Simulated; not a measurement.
# Ge2Mn2Yb, r2SCAN: a self-consistent calculation at fixed positions

Program: an electronic-structure code (development build), plane waves with its own PAW datasets. The cell matches entry 1521173 of the Crystallography Open Database, at 1.007 times its volume per atom.

## Input

Lengths are in Å, energies in eV and positions fractional. Keys for the starting density, mixing and convergence are left out.

```yaml
crystal:
  lattice:
    - [-2.02608967, 2.02608967, 5.48254894]
    - [2.02608967, -2.02608967, 5.48254894]
    - [2.02608967, 2.02608967, -5.48254894]
  atoms:
    - { symbol: Ge, position: [0.3863, 0.3863, 0.0] }
    - { symbol: Ge, position: [0.6137, 0.6137, 0.0] }
    - { symbol: Mn, position: [0.75, 0.25, 0.5] }
    - { symbol: Mn, position: [0.25, 0.75, 0.5] }
    - { symbol: Yb, position: [0.0, 0.0, 0.0] }
kpoints:
  mp_grid: { grid: [5, 5, 6], shift: [0.5, 0.5, 0.0] }
magnetization:
  spin_polarized: true
scf:
  occupations: { method: fermi_dirac }
hamiltonian:
  pseudopotentials: { kind: paw }
  xc: r2scan
basis:
  ecutwfc: 500
```

## Result

- Free energy: -30222.4485 eV per cell, -6044.4897 eV per atom (its zero depends on the PAW datasets)
- Energy extrapolated to zero smearing: -30222.3786 eV per cell
- Valence electrons: 82
- k-points at the start of the run: 76 (the crystal's symmetry wasn't imposed)
- Spin: collinear
- Total spin moment of the cell: about 0.0 μB

Electrons near each atom are the smooth valence density's integral over a sphere (radii in Å: Ge 1.40, Mn 1.40, Yb 1.40). The spheres may overlap, only waves up to 11 Å⁻¹ are summed, and the values aren't ionic charges. The spin moments are the program's own, from other spheres that don't overlap.

| Atom | Electrons | Spin moment, μB |
|---|---|---|
| Ge 1 | 13.31 | 0.00 |
| Ge 2 | 13.31 | 0.00 |
| Mn 3 | 14.39 | -3.55 |
| Mn 4 | 14.39 | 3.55 |
| Yb 5 | 22.08 | 0.00 |

Long-wave Fourier components of the smooth valence density, as its integral over the cell times exp(-iG·r), in electrons:

| h k l | d, Å | Re | Im |
|---|---|---|---|
| 1 1 -1 | 5.482 | -2.06 | 0.00 |
| 0 1 0 | 3.801 | 1.99 | 0.00 |
| 0 1 -1 | 3.801 | 1.99 | 0.00 |
| 1 0 0 | 3.801 | 1.99 | 0.00 |
| 1 0 -1 | 3.801 | 1.99 | 0.00 |
| 0 0 1 | 2.865 | 14.7 | 0.00 |
| 1 -1 0 | 2.865 | 14.7 | 0.00 |
| 2 2 -2 | 2.741 | 17.3 | 0.00 |
| 1 2 -2 | 2.714 | 25.4 | 0.00 |
| 1 2 -1 | 2.714 | 25.4 | 0.00 |
| 2 1 -2 | 2.714 | 25.4 | 0.00 |
| 2 1 -1 | 2.714 | 25.4 | 0.00 |
| 0 2 -1 | 2.539 | 35.7 | 0.00 |
| 1 1 0 | 2.539 | 35.7 | 0.00 |

This state isn't known to be the ground state.
